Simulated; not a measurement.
# K4O5Cs2Co2, LDA: a self-consistent calculation at fixed positions

Program: an electronic-structure code (development build), plane waves with its own PAW datasets. The cell is a known structure type with other elements put in, then strained and with its atoms displaced. It was generated, and needn't be a real material.

## Input

Lengths are in Å, energies in eV and positions fractional. Keys for the starting density, mixing and convergence are left out.

```yaml
crystal:
  lattice:
    - [3.557781, 5.686941, -0.012903]
    - [3.469539, -5.632112, 0.000587]
    - [0.225657, 0.009953, -6.836029]
  atoms:
    - { symbol: K, position: [0.782548, 0.225691, 0.006877] }
    - { symbol: K, position: [0.226624, 0.799143, 0.997443] }
    - { symbol: O, position: [0.562004, 0.840578, 0.789654] }
    - { symbol: O, position: [0.155296, 0.44437, 0.242387] }
    - { symbol: O, position: [0.442037, 0.130525, 0.23414] }
    - { symbol: O, position: [0.862888, 0.585793, 0.76119] }
    - { symbol: Cs, position: [0.329431, 0.305692, 0.790491] }
    - { symbol: Cs, position: [0.666115, 0.67174, 0.190025] }
    - { symbol: Co, position: [0.205645, 0.207862, 0.316868] }
    - { symbol: Co, position: [0.784172, 0.802525, 0.68204] }
    - { symbol: O, position: [0.007712, 0.007522, 0.511154] }
    - { symbol: K, position: [0.26169, 0.751765, 0.515891] }
    - { symbol: K, position: [0.758332, 0.24818, 0.489429] }
kpoints:
  mp_grid: { grid: [3, 3, 3], shift: [0.0, 0.0, 0.5] }
magnetization:
  spin_polarized: false
scf:
  occupations: { method: fermi_dirac }
  lower_state_search: "off"
hamiltonian:
  pseudopotentials: { kind: paw }
  xc: lda
basis:
  ecutwfc: 420
```

## Result

- Free energy: -29897.9104 eV per cell, -2299.8393 eV per atom (its zero depends on the PAW datasets)
- Energy extrapolated to zero smearing: -29897.6761 eV per cell
- Valence electrons: 118
- k-points at the start of the run: 14
- Spin: not polarised

Electrons near each atom are the smooth valence density's integral over a sphere (radii in Å: K 1.40, O 0.95, Cs 1.40, Co 1.39). The spheres may overlap, only waves up to 11 Å⁻¹ are summed, and the values aren't ionic charges.

| Atom | Electrons |
|---|---|
| K 1 | 7.89 |
| K 2 | 7.91 |
| O 3 | 5.58 |
| O 4 | 5.55 |
| O 5 | 5.52 |
| O 6 | 5.54 |
| Cs 7 | 6.69 |
| Cs 8 | 6.68 |
| Co 9 | 17.14 |
| Co 10 | 17.52 |
| O 11 | 5.55 |
| K 12 | 7.87 |
| K 13 | 7.88 |

Long-wave Fourier components of the smooth valence density, as its integral over the cell times exp(-iG·r), in electrons:

| h k l | d, Å | Re | Im |
|---|---|---|---|
| 0 0 1 | 6.836 | -11.7 | 0.44 |
| 1 0 0 | 6.009 | 5.52 | -0.48 |
| 0 1 0 | 5.926 | 9.71 | 0.42 |
| 1 -1 0 | 5.659 | 15.4 | 1.72 |
| 1 0 1 | 4.584 | -37.0 | 1.04 |
| 0 1 1 | 4.541 | -37.8 | 2.70 |
| 1 0 -1 | 4.445 | 19.5 | 0.70 |
| 0 1 -1 | 4.417 | 24.1 | 0.07 |
| 1 -1 1 | 4.364 | -13.5 | 0.20 |
| 1 -1 -1 | 4.354 | -13.7 | -3.48 |
| 1 1 0 | 3.511 | -17.1 | -2.15 |
| 0 0 2 | 3.418 | -15.2 | -0.62 |
| 2 -1 0 | 3.345 | 5.21 | 0.32 |
| 1 -2 0 | 3.302 | 8.12 | -0.77 |

This state isn't known to be the ground state.
